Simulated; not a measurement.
# K2OsBr6, PBE: a self-consistent calculation at fixed positions

Program: an electronic-structure code (development build), plane waves with its own PAW datasets. The cell is disordered. It was generated, and needn't be a real material.

## Input

Lengths are in Å, energies in eV and positions fractional. Keys for the starting density, mixing and convergence are left out.

```yaml
crystal:
  lattice:
    - [7.429141, 0.13034, -0.746506]
    - [-0.614023, 6.231212, 0.555746]
    - [-0.096442, 0.742954, 6.806812]
  atoms:
    - { symbol: K, position: [0.945041, 0.470214, 0.917885] }
    - { symbol: K, position: [0.544692, 0.093977, 0.195299] }
    - { symbol: Os, position: [0.170402, 0.015537, 0.814837] }
    - { symbol: Br, position: [0.405004, 0.619979, 0.011973] }
    - { symbol: Br, position: [0.179904, 0.278617, 0.382967] }
    - { symbol: Br, position: [0.642767, 0.862695, 0.698199] }
    - { symbol: Br, position: [0.464995, 0.420706, 0.672602] }
    - { symbol: Br, position: [0.838295, 0.478067, 0.404436] }
    - { symbol: Br, position: [0.219261, 0.76792, 0.475027] }
kpoints:
  mp_grid: { grid: [3, 3, 3], shift: [0.0, 0.0, 0.5] }
magnetization:
  spin_polarized: false
scf:
  occupations: { method: fermi_dirac }
  lower_state_search: "off"
hamiltonian:
  pseudopotentials: { kind: paw }
  xc: pbe
basis:
  ecutwfc: 420
```

## Result

- Free energy: -31155.7888 eV per cell, -3461.7543 eV per atom (its zero depends on the PAW datasets)
- Energy extrapolated to zero smearing: -31155.5176 eV per cell
- Valence electrons: 76
- k-points at the start of the run: 14
- Spin: not polarised

Electrons near each atom are the smooth valence density's integral over a sphere (radii in Å: K 1.40, Os 1.40, Br 1.40). The spheres may overlap, only waves up to 11 Å⁻¹ are summed, and the values aren't ionic charges.

| Atom | Electrons |
|---|---|
| K 1 | 7.80 |
| K 2 | 7.79 |
| Os 3 | 14.11 |
| Br 4 | 5.93 |
| Br 5 | 5.89 |
| Br 6 | 5.94 |
| Br 7 | 5.86 |
| Br 8 | 5.95 |
| Br 9 | 5.88 |

Long-wave Fourier components of the smooth valence density, as its integral over the cell times exp(-iG·r), in electrons:

| h k l | d, Å | Re | Im |
|---|---|---|---|
| 1 0 0 | 7.404 | -1.08 | -13.9 |
| 0 0 1 | 6.683 | 0.83 | 11.6 |
| 0 1 0 | 6.149 | 1.07 | -1.97 |
| 1 0 -1 | 5.217 | -6.49 | -5.58 |
| 0 1 1 | 5.022 | -3.47 | 5.66 |
| 1 -1 0 | 4.898 | -3.30 | -7.68 |
| 1 0 1 | 4.739 | 6.48 | 4.06 |
| 1 1 0 | 4.578 | -3.59 | -12.2 |
| 1 -1 -1 | 4.428 | -6.63 | -12.8 |
| 0 1 -1 | 4.151 | 7.56 | -5.51 |
| 1 1 1 | 3.928 | 9.83 | 3.00 |
| 2 0 0 | 3.702 | -0.10 | -7.82 |
| 1 1 -1 | 3.642 | -9.76 | -9.60 |
| 1 -1 1 | 3.600 | 1.84 | 11.5 |

This state isn't known to be the ground state.
